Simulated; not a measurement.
# Cu2Se2, a composed functional: a self-consistent calculation at fixed positions

Program: an electronic-structure code (development build), plane waves with its own PAW datasets. The cell is a known structure type with other elements put in, at an estimated volume. It was generated, and needn't be a real material.

## Input

Lengths are in Å, energies in eV and positions fractional. Keys for the starting density, mixing and convergence are left out.

```yaml
crystal:
  lattice:
    - [3.869057, 0.0, 0.0]
    - [0.0, 3.869057, 0.0]
    - [0.0, 0.0, 5.664093]
  atoms:
    - { symbol: Cu, position: [0.0, 0.0, 0.0] }
    - { symbol: Cu, position: [0.5, 0.5, 0.0] }
    - { symbol: Se, position: [0.0, 0.5, 0.26561] }
    - { symbol: Se, position: [0.5, 0.0, 0.73439] }
kpoints:
  mp_grid: { grid: [5, 5, 3], shift: [0.0, 0.0, 0.0] }
magnetization:
  spin_polarized: false
scf:
  occupations: { method: tetrahedron }
  lower_state_search: "off"
hamiltonian:
  pseudopotentials: { kind: paw }
  xc: { exchange: { pbe: 0.2, rpw86: 0.8 }, correlation: pbe }
basis:
  ecutwfc: 420
```

## Result

- Free energy: -24287.8071 eV per cell, -6071.9518 eV per atom (its zero depends on the PAW datasets)
- Valence electrons: 70
- k-points at the start of the run: 12
- Spin: not polarised

Electrons near each atom are the smooth valence density's integral over a sphere (radii in Å: Cu 1.40, Se 1.40). The spheres may overlap, only waves up to 11 Å⁻¹ are summed, and the values aren't ionic charges.

| Atom | Electrons |
|---|---|
| Cu 1 | 18.67 |
| Cu 2 | 18.67 |
| Se 3 | 14.99 |
| Se 4 | 14.99 |

Long-wave Fourier components of the smooth valence density, as its integral over the cell times exp(-iG·r), in electrons:

| h k l | d, Å | Re | Im |
|---|---|---|---|
| 0 0 1 | 5.664 | 32.0 | 0.00 |
| 0 1 1 | 3.195 | 0.00 | 22.4 |
| 0 1 -1 | 3.195 | 0.00 | -22.4 |
| 1 0 1 | 3.195 | 0.00 | -22.4 |
| 1 0 -1 | 3.195 | 0.00 | 22.4 |
| 0 0 2 | 2.832 | 7.84 | 0.00 |
| 1 1 0 | 2.736 | 7.41 | 0.00 |
| 1 -1 0 | 2.736 | 7.41 | 0.00 |
| 1 1 1 | 2.463 | 28.1 | 0.00 |
| 1 1 -1 | 2.463 | 28.1 | 0.00 |
| 1 -1 1 | 2.463 | 28.1 | 0.00 |
| 1 -1 -1 | 2.463 | 28.1 | 0.00 |
| 0 1 2 | 2.285 | 0.00 | -3.35 |
| 0 1 -2 | 2.285 | 0.00 | 3.35 |

This state isn't known to be the ground state.
